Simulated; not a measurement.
# H2S, PBE: a self-consistent calculation at fixed positions

Program: an electronic-structure code (development build), plane waves with its own PAW datasets. The cell is strained, with displaced atoms. It was generated, and needn't be a real material.

## Input

Lengths are in Å, energies in eV and positions fractional. Keys for the starting density, mixing and convergence are left out.

```yaml
crystal:
  lattice:
    - [-0.048592, 2.803893, 2.844584]
    - [2.763368, -0.029248, 2.82524]
    - [2.816503, 2.837684, -0.082383]
  atoms:
    - { symbol: H, position: [0.210744, 0.263965, 0.268917] }
    - { symbol: H, position: [0.793944, 0.779259, 0.717795] }
    - { symbol: S, position: [0.032824, 0.962294, 0.989702] }
kpoints:
  mp_grid: { grid: [6, 6, 5], shift: [0.5, 0.0, 0.5] }
magnetization:
  spin_polarized: false
scf:
  occupations: { method: fermi_dirac, width: 0.0194 }
  lower_state_search: "off"
hamiltonian:
  pseudopotentials: { kind: paw }
  xc: pbe
basis:
  ecutwfc: 420
```

## Result

- Free energy: -929.7900 eV per cell, -309.9300 eV per atom (its zero depends on the PAW datasets)
- Energy extrapolated to zero smearing: -929.7899 eV per cell
- Valence electrons: 8
- k-points at the start of the run: 90
- Spin: not polarised

Electrons near each atom are the smooth valence density's integral over a sphere (radii in Å: H 0.66, S 1.32). The spheres may overlap, only waves up to 11 Å⁻¹ are summed, and the values aren't ionic charges.

| Atom | Electrons |
|---|---|
| H 1 | 0.39 |
| H 2 | 0.39 |
| S 3 | 4.83 |

Long-wave Fourier components of the smooth valence density, as the integral over the cell of the density times exp(-iG·r), in electrons:

| h k l | d, Å | Re | Im |
|---|---|---|---|
| 0 0 1 | 3.346 | 2.79 | 0.18 |
| 1 0 0 | 3.294 | 3.10 | -0.59 |
| 0 1 0 | 3.264 | 2.83 | 0.68 |
| 1 1 1 | 3.220 | 2.64 | 0.30 |
| 1 1 0 | 2.874 | 1.38 | 0.26 |
| 1 0 1 | 2.835 | 1.27 | -0.36 |
| 0 1 1 | 2.813 | 1.14 | 0.81 |
| 1 0 -1 | 2.047 | 1.32 | -0.23 |
| 0 1 -1 | 2.041 | 1.40 | 0.00 |
| 1 1 2 | 1.998 | 1.32 | 0.05 |
| 2 1 1 | 1.996 | 1.25 | -0.17 |
| 1 -1 0 | 1.996 | 1.22 | -0.20 |
| 1 2 1 | 1.975 | 1.21 | 0.05 |
| 1 1 -1 | 1.756 | 0.53 | -0.04 |

This state isn't known to be the ground state.
